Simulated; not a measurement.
# Ga, PBE: a self-consistent calculation at fixed positions

Program: an electronic-structure code (development build), plane waves with its own PAW datasets. The system is an isolated atom, molecule or cluster in a periodic box.

## Input

Lengths are in Å, energies in eV and positions fractional. Keys for the starting density, mixing and convergence are left out.

```yaml
crystal:
  lattice:
    - [6.179366, 0.0, 0.0]
    - [0.0, 8.001912, 0.0]
    - [0.0, 0.0, 7.906088]
  atoms:
    - { symbol: Ga, position: [0.134902, 0.938766, 0.686968] }
kpoints:
  mp_grid: { grid: [1, 1, 1], shift: [0.0, 0.0, 0.0] }
magnetization:
  spin_polarized: false
scf:
  occupations: { method: fermi_dirac }
  lower_state_search: "off"
hamiltonian:
  pseudopotentials: { kind: paw }
  xc: pbe
basis:
  ecutwfc: 420
```

## Result

- Free energy: -3780.3560 eV per cell, -3780.3560 eV per atom (its zero depends on the PAW datasets)
- Energy extrapolated to zero smearing: -3780.2348 eV per cell
- Valence electrons: 13
- k-points at the start of the run: 1
- Spin: not polarised

Electrons near each atom are the smooth valence density's integral over a sphere (radii in Å: Ga 1.40). The spheres may overlap, only waves up to 11 Å⁻¹ are summed, and the values aren't ionic charges.

| Atom | Electrons |
|---|---|
| Ga 1 | 11.48 |

Long-wave Fourier components of the smooth valence density, as its integral over the cell times exp(-iG·r), in electrons:

| h k l | d, Å | Re | Im |
|---|---|---|---|
| 0 1 0 | 8.002 | 11.2 | 4.52 |
| 0 0 1 | 7.906 | -4.65 | 11.1 |
| 1 0 0 | 6.179 | 7.74 | -8.77 |
| 0 1 1 | 5.624 | -7.96 | 8.03 |
| 0 1 -1 | 5.624 | -0.13 | -11.3 |
| 1 1 0 | 4.891 | 9.86 | -4.92 |
| 1 -1 0 | 4.891 | 3.66 | -10.4 |
| 1 0 1 | 4.869 | 4.80 | 9.90 |
| 1 0 -1 | 4.869 | -10.4 | -3.54 |
| 1 1 1 | 4.159 | 0.70 | 10.4 |
| 1 1 -1 | 4.159 | -7.90 | -6.82 |
| 1 -1 1 | 4.159 | 7.75 | 7.00 |
| 1 -1 -1 | 4.159 | -10.4 | 0.60 |
| 0 2 0 | 4.001 | 7.30 | 7.07 |

This state isn't known to be the ground state.
